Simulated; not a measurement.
# C7Y16, a composed functional: a self-consistent calculation at fixed positions

Program: an electronic-structure code (development build), plane waves with its own PAW datasets. The cell is a crystal's, with a point defect. It was generated, and needn't be a real material.

## Input

Lengths are in Å, energies in eV and positions fractional. Keys for the starting density, mixing and convergence are left out.

```yaml
crystal:
  lattice:
    - [5.27884, 1.111973, 6.002669]
    - [-3.719095, 4.246848, 6.219287]
    - [-1.843726, -9.532045, -0.006753]
  atoms:
    - { symbol: C, position: [0.983433, 0.971335, 0.994059] }
    - { symbol: C, position: [0.474587, 0.519247, 0.506702] }
    - { symbol: C, position: [0.252014, 0.729613, 0.261018] }
    - { symbol: C, position: [0.73877, 0.249115, 0.725073] }
    - { symbol: C, position: [0.858586, 0.146736, 0.378316] }
    - { symbol: C, position: [0.105266, 0.877384, 0.629692] }
    - { symbol: C, position: [0.628186, 0.366668, 0.130977] }
    - { symbol: "Y", position: [0.372514, 0.420612, 0.222633] }
    - { symbol: "Y", position: [0.880427, 0.891996, 0.729895] }
    - { symbol: "Y", position: [0.103714, 0.656292, 0.98632] }
    - { symbol: "Y", position: [0.590196, 0.182716, 0.476752] }
    - { symbol: "Y", position: [0.251974, 0.542131, 0.623565] }
    - { symbol: "Y", position: [0.725995, 0.074355, 0.125364] }
    - { symbol: "Y", position: [0.508687, 0.276413, 0.839049] }
    - { symbol: "Y", position: [0.94893, 0.822303, 0.350496] }
    - { symbol: "Y", position: [0.032013, 0.197099, 0.666265] }
    - { symbol: "Y", position: [0.499467, 0.742607, 0.178335] }
    - { symbol: "Y", position: [0.270821, 0.979776, 0.92353] }
    - { symbol: "Y", position: [0.764364, 0.47222, 0.409327] }
    - { symbol: "Y", position: [0.385951, 0.826382, 0.527099] }
    - { symbol: "Y", position: [0.907009, 0.353104, 0.03223] }
    - { symbol: "Y", position: [0.167752, 0.059526, 0.26548] }
    - { symbol: "Y", position: [0.640068, 0.582577, 0.795909] }
kpoints:
  mp_grid: { grid: [3, 3, 2], shift: [0.5, 0.0, 0.0] }
magnetization:
  spin_polarized: false
scf:
  occupations: { method: fermi_dirac, width: 0.0181 }
  lower_state_search: "off"
hamiltonian:
  pseudopotentials: { kind: paw }
  xc:
    exchange: { pbe: { weight: 1.0, kappa: 0.574, mu: 0.2662 } }
    correlation: pbe
basis:
  ecutwfc: 420
```

## Result

- Free energy: -63679.7230 eV per cell, -2768.6836 eV per atom (its zero depends on the PAW datasets)
- Energy extrapolated to zero smearing: -63679.7097 eV per cell
- Valence electrons: 204
- k-points at the start of the run: 10
- Spin: not polarised

Electrons near each atom are the smooth valence density's integral over a sphere (radii in Å: C 1.06, Y 1.40). The spheres may overlap, only waves up to 11 Å⁻¹ are summed, and the values aren't ionic charges.

| Atom | Electrons |
|---|---|
| C 1 | 3.61 |
| C 2 | 3.70 |
| C 3 | 3.71 |
| C 4 | 3.69 |
| C 5 | 3.66 |
| C 6 | 3.68 |
| C 7 | 3.68 |
| Y 8 | 9.07 |
| Y 9 | 9.05 |
| Y 10 | 8.88 |
| Y 11 | 8.99 |
| Y 12 | 8.96 |
| Y 13 | 9.10 |
| Y 14 | 8.95 |
| Y 15 | 8.88 |
| Y 16 | 8.91 |
| Y 17 | 8.93 |
| Y 18 | 8.85 |
| Y 19 | 8.88 |
| Y 20 | 8.98 |
| Y 21 | 8.80 |
| Y 22 | 8.89 |
| Y 23 | 8.87 |

Long-wave Fourier components of the smooth valence density, as its integral over the cell times exp(-iG·r), in electrons:

| h k l | d, Å | Re | Im |
|---|---|---|---|
| 0 0 1 | 8.751 | -2.25 | -4.44 |
| 1 0 0 | 7.537 | -0.92 | 1.70 |
| 0 1 0 | 7.399 | 3.58 | -1.92 |
| 0 1 -1 | 7.028 | -1.62 | -1.61 |
| 1 1 -1 | 6.404 | -5.02 | 1.06 |
| 1 0 -1 | 6.166 | 6.36 | -5.14 |
| 1 1 0 | 6.113 | 46.0 | 1.36 |
| 1 0 1 | 5.344 | 5.08 | 5.02 |
| 0 1 1 | 4.856 | 3.93 | -4.89 |
| 1 -1 0 | 4.715 | -0.46 | -8.57 |
| 1 1 -2 | 4.559 | -6.94 | 2.70 |
| 0 1 -2 | 4.548 | -2.04 | -1.96 |
| 1 -1 1 | 4.415 | -0.48 | 0.51 |
| 0 0 2 | 4.375 | -5.92 | -5.45 |

This state isn't known to be the ground state.
